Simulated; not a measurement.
# F6BaPb, PBE: a self-consistent calculation at fixed positions

Program: an electronic-structure code (development build), plane waves with its own PAW datasets. The cell is strained, with displaced atoms. It was generated, and needn't be a real material.

## Input

Lengths are in Å, energies in eV and positions fractional. Keys for the starting density, mixing and convergence are left out.

```yaml
crystal:
  lattice:
    - [5.032726, -0.005377, -0.008878]
    - [-0.603849, 4.990816, 0.0035]
    - [-0.606524, -0.670492, 4.9403]
  atoms:
    - { symbol: F, position: [0.285611, 0.278832, 0.892509] }
    - { symbol: F, position: [0.813504, 0.26992, 0.262395] }
    - { symbol: F, position: [0.272108, 0.839515, 0.235523] }
    - { symbol: F, position: [0.752149, 0.735726, 0.161923] }
    - { symbol: F, position: [0.763656, 0.16823, 0.764089] }
    - { symbol: F, position: [0.083201, 0.717189, 0.681367] }
    - { symbol: Ba, position: [0.464435, 0.451639, 0.510381] }
    - { symbol: Pb, position: [0.939808, 0.983127, 0.999099] }
kpoints:
  mp_grid: { grid: [4, 4, 4], shift: [0.5, 0.0, 0.5] }
magnetization:
  spin_polarized: false
scf:
  occupations: { method: fermi_dirac }
  lower_state_search: "off"
hamiltonian:
  pseudopotentials: { kind: paw }
  xc: pbe
basis:
  ecutwfc: 420
```

## Result

- Free energy: -22707.7376 eV per cell, -2838.4672 eV per atom (its zero depends on the PAW datasets)
- Energy extrapolated to zero smearing: -22707.7376 eV per cell
- Valence electrons: 66
- k-points at the start of the run: 32
- Spin: not polarised

Electrons near each atom are the smooth valence density's integral over a sphere (radii in Å: F 0.96, Ba 1.40, Pb 1.40). The spheres may overlap, only waves up to 11 Å⁻¹ are summed, and the values aren't ionic charges.

| Atom | Electrons |
|---|---|
| F 1 | 6.68 |
| F 2 | 6.74 |
| F 3 | 6.67 |
| F 4 | 6.82 |
| F 5 | 6.85 |
| F 6 | 6.67 |
| Ba 7 | 7.37 |
| Pb 8 | 12.88 |

Long-wave Fourier components of the smooth valence density, as the integral over the cell of the density times exp(-iG·r), in electrons:

| h k l | d, Å | Re | Im |
|---|---|---|---|
| 1 0 0 | 4.947 | 10.0 | 5.21 |
| 0 1 0 | 4.945 | 7.06 | -0.97 |
| 0 0 1 | 4.939 | 10.6 | -1.60 |
| 1 0 -1 | 3.766 | 4.17 | 1.00 |
| 1 -1 0 | 3.766 | 4.94 | -0.94 |
| 0 1 -1 | 3.756 | 5.43 | -0.02 |
| 0 1 1 | 3.281 | 19.3 | -2.34 |
| 1 1 0 | 3.279 | 16.0 | 8.91 |
| 1 0 1 | 3.276 | 13.1 | 5.76 |
| 1 -1 -1 | 3.000 | 12.3 | 1.92 |
| 1 1 -1 | 2.993 | 11.6 | 1.77 |
| 1 -1 1 | 2.990 | 11.5 | 4.96 |
| 1 1 1 | 2.529 | -16.6 | 0.49 |
| 2 0 0 | 2.474 | -13.2 | 8.85 |

This state isn't known to be the ground state.
